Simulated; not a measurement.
# LuAl8Fe4, a composed functional: a self-consistent calculation at fixed positions

Program: an electronic-structure code (development build), plane waves with its own PAW datasets. The cell is strained, with displaced atoms. It was generated, and needn't be a real material.

## Input

Lengths are in Å, energies in eV and positions fractional. Keys for the starting density, mixing and convergence are left out.

```yaml
crystal:
  lattice:
    - [0.00057, 0.000177, 5.003526]
    - [4.327929, -4.327539, 2.502103]
    - [4.329322, 4.329502, -2.501117]
  atoms:
    - { symbol: Lu, position: [0.046888, 0.999347, 0.030849] }
    - { symbol: Al, position: [0.506816, 0.761008, 0.781883] }
    - { symbol: Al, position: [0.234872, 0.23818, 0.758594] }
    - { symbol: Al, position: [0.521277, 0.224013, 0.234778] }
    - { symbol: Al, position: [0.664808, 0.795319, 0.216329] }
    - { symbol: Al, position: [0.9561, 0.339846, 0.328257] }
    - { symbol: Al, position: [0.333869, 0.666655, 0.363664] }
    - { symbol: Al, position: [0.051869, 0.623231, 0.661078] }
    - { symbol: Al, position: [0.658256, 0.309621, 0.6709] }
    - { symbol: Fe, position: [0.519869, 0.993867, 0.521165] }
    - { symbol: Fe, position: [0.530904, 0.499981, 0.00584] }
    - { symbol: Fe, position: [0.980595, 0.016794, 0.486947] }
    - { symbol: Fe, position: [0.982657, 0.509379, 0.979945] }
kpoints:
  mp_grid: { grid: [4, 3, 3], shift: [0.5, 0.5, 0.5] }
magnetization:
  spin_polarized: false
scf:
  occupations: { method: fermi_dirac }
  lower_state_search: "off"
hamiltonian:
  pseudopotentials: { kind: paw }
  xc:
    exchange: { pbe: { weight: 1.0, kappa: 1.164, mu: 0.2369 } }
    correlation: { pbe: { weight: 1.0, beta: 0.0862 } }
basis:
  ecutwfc: 420
```

## Result

- Free energy: -37029.8123 eV per cell, -2848.4471 eV per atom (its zero depends on the PAW datasets)
- Energy extrapolated to zero smearing: -37029.5764 eV per cell
- Valence electrons: 113
- k-points at the start of the run: 18
- Spin: not polarised

Electrons near each atom are the smooth valence density's integral over a sphere (radii in Å: Lu 1.40, Al 1.40, Fe 1.40). The spheres may overlap, only waves up to 11 Å⁻¹ are summed, and the values aren't ionic charges.

| Atom | Electrons |
|---|---|
| Lu 1 | 22.97 |
| Al 2 | 2.56 |
| Al 3 | 2.57 |
| Al 4 | 2.55 |
| Al 5 | 2.52 |
| Al 6 | 2.47 |
| Al 7 | 2.27 |
| Al 8 | 2.36 |
| Al 9 | 2.47 |
| Fe 10 | 16.02 |
| Fe 11 | 16.16 |
| Fe 12 | 16.13 |
| Fe 13 | 16.00 |

Long-wave Fourier components of the smooth valence density, as its integral over the cell times exp(-iG·r), in electrons:

| h k l | d, Å | Re | Im |
|---|---|---|---|
| 0 0 1 | 6.123 | 18.8 | -2.07 |
| 0 1 0 | 6.120 | 19.2 | -0.54 |
| 1 1 0 | 4.332 | 18.2 | -8.20 |
| 1 0 0 | 4.332 | 17.5 | 1.47 |
| 1 1 -1 | 4.332 | 18.6 | -1.70 |
| 1 0 -1 | 4.332 | 17.9 | -0.77 |
| 0 1 1 | 4.329 | -32.2 | -2.98 |
| 0 1 -1 | 4.329 | -31.9 | 7.08 |
| 1 1 1 | 3.063 | 14.5 | -16.8 |
| 1 0 1 | 3.063 | 15.4 | -7.61 |
| 1 1 -2 | 3.062 | 17.2 | -1.33 |
| 1 0 -2 | 3.062 | 17.5 | -0.96 |
| 1 2 0 | 3.062 | 17.0 | -3.46 |
| 1 2 -1 | 3.062 | 17.3 | 1.38 |

This state isn't known to be the ground state.
